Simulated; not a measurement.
# Ta6B8, r2SCAN: a self-consistent calculation at fixed positions

Program: an electronic-structure code (development build), plane waves with its own PAW datasets. The cell is a slab in vacuum. It was generated, and needn't be a real material.

## Input

Lengths are in Å, energies in eV and positions fractional. Keys for the starting density, mixing and convergence are left out.

```yaml
crystal:
  lattice:
    - [8.11934, 0.0, 0.0]
    - [-0.401403, 2.929395, 0.0]
    - [0.0, 0.0, 22.8943017]
  atoms:
    - { symbol: Ta, position: [0.439219, 0.257414, 0.4623255] }
    - { symbol: Ta, position: [0.559012, 0.368012, 0.60497925] }
    - { symbol: Ta, position: [0.654476, 0.810081, 0.37127143] }
    - { symbol: Ta, position: [0.765369, 0.927203, 0.51232189] }
    - { symbol: Ta, position: [0.103305, 0.565233, 0.48648525] }
    - { symbol: Ta, position: [0.226325, 0.70746, 0.62872858] }
    - { symbol: B, position: [0.938322, 0.987637, 0.42258904] }
    - { symbol: B, position: [0.056294, 0.091294, 0.56555429] }
    - { symbol: B, position: [0.151774, 0.09014, 0.40971201] }
    - { symbol: B, position: [0.271791, 0.207827, 0.54992117] }
    - { symbol: B, position: [0.81587, 0.428439, 0.43264211] }
    - { symbol: B, position: [0.939085, 0.502922, 0.57664816] }
    - { symbol: B, position: [0.280684, 0.637206, 0.39882172] }
    - { symbol: B, position: [0.399223, 0.73487, 0.54055896] }
kpoints:
  mp_grid: { grid: [3, 6, 1], shift: [0.5, 0.5, 0.0] }
magnetization:
  spin_polarized: false
scf:
  occupations: { method: fermi_dirac }
  lower_state_search: "off"
hamiltonian:
  pseudopotentials: { kind: paw }
  xc: r2scan
efield:
  axis: 3
  dipole_correction: true
basis:
  ecutwfc: 500
```

## Result

- Free energy: -60913.9084 eV per cell, -4350.9935 eV per atom (its zero depends on the PAW datasets)
- Energy extrapolated to zero smearing: -60913.7672 eV per cell
- Valence electrons: 102
- k-points at the start of the run: 9
- Spin: not polarised

Electrons near each atom are the smooth valence density's integral over a sphere (radii in Å: Ta 1.40, B 1.15). The spheres may overlap, only waves up to 11 Å⁻¹ are summed, and the values aren't ionic charges.

| Atom | Electrons |
|---|---|
| Ta 1 | 11.31 |
| Ta 2 | 11.02 |
| Ta 3 | 11.00 |
| Ta 4 | 11.21 |
| Ta 5 | 11.55 |
| Ta 6 | 11.16 |
| B 7 | 3.20 |
| B 8 | 3.40 |
| B 9 | 3.16 |
| B 10 | 3.42 |
| B 11 | 3.16 |
| B 12 | 2.96 |
| B 13 | 2.83 |
| B 14 | 3.22 |

Long-wave Fourier components of the smooth valence density, as the integral over the cell of the density times exp(-iG·r), in electrons:

| h k l | d, Å | Re | Im |
|---|---|---|---|
| 0 0 1 | 22.894 | -87.1 | 3.02 |
| 0 0 2 | 11.447 | 51.1 | -3.79 |
| 1 0 0 | 8.044 | -8.97 | -3.07 |
| 0 0 3 | 7.631 | -13.8 | 1.58 |
| 1 0 1 | 7.589 | 15.7 | 2.90 |
| 1 0 -1 | 7.589 | -4.04 | 2.11 |
| 1 0 2 | 6.582 | -10.2 | -1.21 |
| 1 0 -2 | 6.582 | 13.3 | -1.10 |
| 0 0 4 | 5.724 | -7.85 | 2.56 |
| 1 0 3 | 5.536 | -4.45 | -1.00 |
| 1 0 -3 | 5.536 | -12.7 | 0.63 |
| 1 0 4 | 4.664 | 18.8 | 2.03 |
| 1 0 -4 | 4.664 | 3.81 | -0.17 |
| 0 0 5 | 4.579 | 9.41 | -6.71 |

This state isn't known to be the ground state.
